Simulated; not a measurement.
# Ni3Rh4Fe4, PBE: a self-consistent calculation at fixed positions

Program: an electronic-structure code (development build), plane waves with its own PAW datasets. The cell is a stack of two films. It was generated, and needn't be a real material.

## Input

Lengths are in Å, energies in eV and positions fractional. Keys for the starting density, mixing and convergence are left out.

```yaml
crystal:
  lattice:
    - [4.347865, 0.068872, -0.029347]
    - [-0.23904, 2.746113, -0.028089]
    - [-0.088049, -0.142116, 13.146661]
  atoms:
    - { symbol: Ni, position: [0.326981, 0.00682, 0.031887] }
    - { symbol: Ni, position: [0.719373, 0.694115, 0.082051] }
    - { symbol: Ni, position: [0.124682, 0.307062, 0.176582] }
    - { symbol: Rh, position: [0.891927, 0.766662, 0.395875] }
    - { symbol: Rh, position: [0.00176, 0.829063, 0.573067] }
    - { symbol: Rh, position: [0.976168, 0.738158, 0.748415] }
    - { symbol: Rh, position: [0.973382, 0.719922, 0.926274] }
    - { symbol: Fe, position: [0.475306, 0.21655, 0.296298] }
    - { symbol: Fe, position: [0.505444, 0.169027, 0.468785] }
    - { symbol: Fe, position: [0.478041, 0.340062, 0.64991] }
    - { symbol: Fe, position: [0.488415, 0.252639, 0.839484] }
kpoints:
  mp_grid: { grid: [4, 7, 2], shift: [0.0, 0.0, 0.0] }
magnetization:
  spin_polarized: false
scf:
  occupations: { method: fermi_dirac }
  lower_state_search: "off"
hamiltonian:
  pseudopotentials: { kind: paw }
  xc: pbe
basis:
  ecutwfc: 420
```

## Result

- Free energy: -61043.8658 eV per cell, -5549.4423 eV per atom (its zero depends on the PAW datasets)
- Energy extrapolated to zero smearing: -61043.4212 eV per cell
- Valence electrons: 186
- k-points at the start of the run: 30
- Spin: not polarised

Electrons near each atom are the smooth valence density's integral over a sphere (radii in Å: Ni 1.38, Rh 1.40, Fe 1.40). The spheres may overlap, only waves up to 11 Å⁻¹ are summed, and the values aren't ionic charges.

| Atom | Electrons |
|---|---|
| Ni 1 | 18.12 |
| Ni 2 | 17.82 |
| Ni 3 | 17.56 |
| Rh 4 | 16.38 |
| Rh 5 | 16.46 |
| Rh 6 | 16.44 |
| Rh 7 | 16.54 |
| Fe 8 | 15.61 |
| Fe 9 | 15.93 |
| Fe 10 | 15.58 |
| Fe 11 | 15.45 |

Long-wave Fourier components of the smooth valence density, as its integral over the cell times exp(-iG·r), in electrons:

| h k l | d, Å | Re | Im |
|---|---|---|---|
| 0 0 1 | 13.143 | 6.56 | 0.98 |
| 0 0 2 | 6.572 | 11.5 | -6.88 |
| 0 0 3 | 4.381 | 1.86 | -14.1 |
| 1 0 0 | 4.337 | -2.22 | -1.38 |
| 1 0 -1 | 4.137 | 6.67 | -13.7 |
| 1 0 1 | 4.100 | 1.84 | -3.98 |
| 1 0 -2 | 3.645 | 9.08 | 11.4 |
| 1 0 2 | 3.595 | -11.0 | 0.50 |
| 0 0 4 | 3.286 | -9.32 | -7.73 |
| 1 0 -3 | 3.106 | -26.9 | -4.50 |
| 1 0 3 | 3.059 | 6.51 | 5.42 |
| 0 1 0 | 2.749 | 8.66 | -2.49 |
| 0 1 -1 | 2.703 | 9.94 | 13.9 |
| 0 1 1 | 2.679 | -14.4 | 5.13 |

This state isn't known to be the ground state.
